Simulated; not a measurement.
# BSe, PBE: a self-consistent calculation at fixed positions

Program: an electronic-structure code (development build), plane waves with its own PAW datasets. The cell is a known structure type with other elements put in, then strained and with its atoms displaced. It was generated, and needn't be a real material.

## Input

Lengths are in Å, energies in eV and positions fractional. Keys for the starting density, mixing and convergence are left out.

```yaml
crystal:
  lattice:
    - [0.016094, 2.590302, 2.711303]
    - [2.596081, 0.040601, 2.686795]
    - [2.592445, 2.562159, 0.044237]
  atoms:
    - { symbol: B, position: [0.024238, 0.980281, 0.990511] }
    - { symbol: Se, position: [0.546052, 0.481069, 0.480912] }
kpoints:
  mp_grid: { grid: [6, 6, 6], shift: [0.0, 0.0, 0.5] }
magnetization:
  spin_polarized: false
scf:
  occupations: { method: cold, width: 0.2183 }
  lower_state_search: "off"
hamiltonian:
  pseudopotentials: { kind: paw }
  xc: pbe
basis:
  ecutwfc: 420
```

## Result

- Free energy: -5622.4704 eV per cell, -2811.2352 eV per atom (its zero depends on the PAW datasets)
- Energy extrapolated to zero smearing: -5622.4694 eV per cell
- Valence electrons: 19
- k-points at the start of the run: 108
- Spin: not polarised

Electrons near each atom are the smooth valence density's integral over a sphere (radii in Å: B 1.15, Se 1.40). The spheres may overlap, only waves up to 11 Å⁻¹ are summed, and the values aren't ionic charges.

| Atom | Electrons |
|---|---|
| B 1 | 2.09 |
| Se 2 | 14.77 |

Long-wave Fourier components of the smooth valence density, as its integral over the cell times exp(-iG·r), in electrons:

| h k l | d, Å | Re | Im |
|---|---|---|---|
| 1 1 1 | 3.046 | -9.67 | 0.59 |
| 1 0 0 | 3.021 | -9.21 | 2.92 |
| 0 1 0 | 2.984 | -9.51 | -1.13 |
| 0 0 1 | 2.979 | -9.49 | -1.22 |
| 1 1 0 | 2.676 | 10.8 | -1.72 |
| 0 1 1 | 2.586 | 10.3 | 2.46 |
| 1 0 1 | 2.555 | 10.3 | -1.70 |
| 2 1 1 | 1.873 | 7.09 | -2.45 |
| 1 2 1 | 1.867 | 7.46 | 0.53 |
| 1 0 -1 | 1.853 | 6.82 | -2.91 |
| 0 1 -1 | 1.824 | 7.28 | 0.01 |
| 1 1 2 | 1.822 | 7.24 | 0.51 |
| 1 -1 0 | 1.813 | 6.63 | -2.83 |
| 2 2 1 | 1.618 | -5.93 | 1.33 |

This state isn't known to be the ground state.
